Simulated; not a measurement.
# Sb2Br6, r2SCAN: a self-consistent calculation at fixed positions

Program: an electronic-structure code (development build), plane waves with its own PAW datasets. The cell is a known structure type with other elements put in, at an estimated volume. It was generated, and needn't be a real material.

## Input

Lengths are in Å, energies in eV and positions fractional. Keys for the starting density, mixing and convergence are left out.

```yaml
crystal:
  lattice:
    - [6.632286, 0.0, 0.0]
    - [3.316143, -5.808489, 0.0]
    - [2.153946, 0.0, -6.259058]
  atoms:
    - { symbol: Sb, position: [0.1666, 0.6668, 0.0] }
    - { symbol: Sb, position: [0.8334, 0.3332, 0.0] }
    - { symbol: Br, position: [0.2309, 0.0, 0.7538] }
    - { symbol: Br, position: [0.7691, 0.0, 0.2462] }
    - { symbol: Br, position: [0.928, 0.6508, 0.7579] }
    - { symbol: Br, position: [0.4212, 0.6508, 0.2421] }
    - { symbol: Br, position: [0.072, 0.3492, 0.2421] }
    - { symbol: Br, position: [0.5788, 0.3492, 0.7579] }
kpoints:
  mp_grid: { grid: [3, 3, 3], shift: [0.0, 0.5, 0.0] }
magnetization:
  spin_polarized: false
scf:
  occupations: { method: fermi_dirac, width: 0.0322 }
  lower_state_search: "off"
hamiltonian:
  pseudopotentials: { kind: paw }
  xc: r2scan
basis:
  ecutwfc: 500
```

## Result

- Free energy: -29759.3092 eV per cell, -3719.9136 eV per atom (its zero depends on the PAW datasets)
- Energy extrapolated to zero smearing: -29759.3092 eV per cell
- Valence electrons: 72
- k-points at the start of the run: 10
- Spin: not polarised

Electrons near each atom are the smooth valence density's integral over a sphere (radii in Å: Sb 1.40, Br 1.40). The spheres may overlap, only waves up to 11 Å⁻¹ are summed, and the values aren't ionic charges.

| Atom | Electrons |
|---|---|
| Sb 1 | 13.04 |
| Sb 2 | 13.04 |
| Br 3 | 6.15 |
| Br 4 | 6.15 |
| Br 5 | 6.17 |
| Br 6 | 6.17 |
| Br 7 | 6.17 |
| Br 8 | 6.17 |

Long-wave Fourier components of the smooth valence density, as the integral over the cell of the density times exp(-iG·r), in electrons:

| h k l | d, Å | Re | Im |
|---|---|---|---|
| 0 0 1 | 6.259 | 26.9 | 0.00 |
| 0 1 0 | 5.809 | -14.3 | 0.00 |
| 1 0 0 | 5.519 | 13.7 | 0.00 |
| 1 1 0 | 5.519 | 13.7 | 0.00 |
| 1 0 1 | 4.892 | 12.5 | 0.00 |
| 1 1 1 | 4.892 | 12.5 | 0.00 |
| 0 1 1 | 4.258 | -11.2 | 0.00 |
| 0 1 -1 | 4.258 | -11.2 | 0.00 |
| 1 0 -1 | 3.653 | 9.43 | 0.00 |
| 1 1 -1 | 3.653 | 9.43 | 0.00 |
| 1 -1 0 | 3.295 | -18.3 | 0.00 |
| 1 2 0 | 3.295 | -18.3 | 0.00 |
| 2 1 1 | 3.260 | 18.9 | 0.00 |
| 1 -1 1 | 3.146 | 0.18 | 0.00 |

This state isn't known to be the ground state.
